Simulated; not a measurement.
# Sm2Ru2O8, r2SCAN: a self-consistent calculation at fixed positions

Program: an electronic-structure code (development build), plane waves with its own PAW datasets. The cell is a known structure type with other elements put in, then strained and with its atoms displaced. It was generated, and needn't be a real material.

## Input

Lengths are in Å, energies in eV and positions fractional. Keys for the starting density, mixing and convergence are left out.

```yaml
crystal:
  lattice:
    - [4.847886, -0.052986, 0.006008]
    - [-0.056518, 5.258649, 0.129621]
    - [-0.560146, 0.131362, 5.273976]
  atoms:
    - { symbol: Sm, position: [0.494396, 0.7148, 0.271695] }
    - { symbol: Sm, position: [0.50397, 0.234195, 0.751157] }
    - { symbol: Ru, position: [0.001698, 0.196042, 0.256403] }
    - { symbol: Ru, position: [0.986536, 0.805963, 0.75153] }
    - { symbol: O, position: [0.250759, 0.423959, 0.427163] }
    - { symbol: O, position: [0.771918, 0.425315, 0.103943] }
    - { symbol: O, position: [0.764026, 0.605024, 0.613873] }
    - { symbol: O, position: [0.245032, 0.604992, 0.89638] }
    - { symbol: O, position: [0.208015, 0.051218, 0.017322] }
    - { symbol: O, position: [0.764185, 0.048912, 0.472752] }
    - { symbol: O, position: [0.772688, 0.954914, 0.992891] }
    - { symbol: O, position: [0.24499, 0.93956, 0.50356] }
kpoints:
  mp_grid: { grid: [4, 4, 4], shift: [0.0, 0.0, 0.5] }
magnetization:
  spin_polarized: false
scf:
  occupations: { method: fermi_dirac }
  lower_state_search: standard
hamiltonian:
  pseudopotentials: { kind: paw }
  xc: r2scan
basis:
  ecutwfc: 500
```

## Result

- Free energy: -32837.9217 eV per cell, -2736.4935 eV per atom (its zero depends on the PAW datasets)
- Energy extrapolated to zero smearing: -32837.6597 eV per cell
- Valence electrons: 112
- k-points at the start of the run: 32
- Spin: not polarised

Electrons near each atom are the smooth valence density's integral over a sphere (radii in Å: Sm 1.40, Ru 1.40, O 0.95). The spheres may overlap, only waves up to 11 Å⁻¹ are summed, and the values aren't ionic charges.

| Atom | Electrons |
|---|---|
| Sm 1 | 13.99 |
| Sm 2 | 13.88 |
| Ru 3 | 16.36 |
| Ru 4 | 16.79 |
| O 5 | 5.83 |
| O 6 | 5.82 |
| O 7 | 5.99 |
| O 8 | 5.81 |
| O 9 | 5.79 |
| O 10 | 5.83 |
| O 11 | 5.79 |
| O 12 | 5.78 |

Long-wave Fourier components of the smooth valence density, as its integral over the cell times exp(-iG·r), in electrons:

| h k l | d, Å | Re | Im |
|---|---|---|---|
| 0 0 1 | 5.270 | -2.28 | 0.07 |
| 0 1 0 | 5.253 | 9.67 | 1.58 |
| 1 0 0 | 4.821 | 5.28 | 0.78 |
| 0 1 1 | 3.814 | -6.68 | 1.07 |
| 1 0 -1 | 3.756 | 3.66 | 1.44 |
| 0 1 -1 | 3.634 | 7.88 | -3.09 |
| 1 -1 0 | 3.581 | 9.86 | 0.83 |
| 1 1 0 | 3.523 | 9.81 | 0.61 |
| 1 0 1 | 3.386 | 1.84 | 0.73 |
| 1 -1 -1 | 3.126 | -37.4 | -0.86 |
| 1 1 -1 | 2.989 | 38.1 | 4.02 |
| 1 1 1 | 2.872 | -31.7 | -3.80 |
| 1 -1 1 | 2.821 | 31.0 | -3.57 |
| 0 0 2 | 2.635 | -10.1 | 2.86 |

This state isn't known to be the ground state.
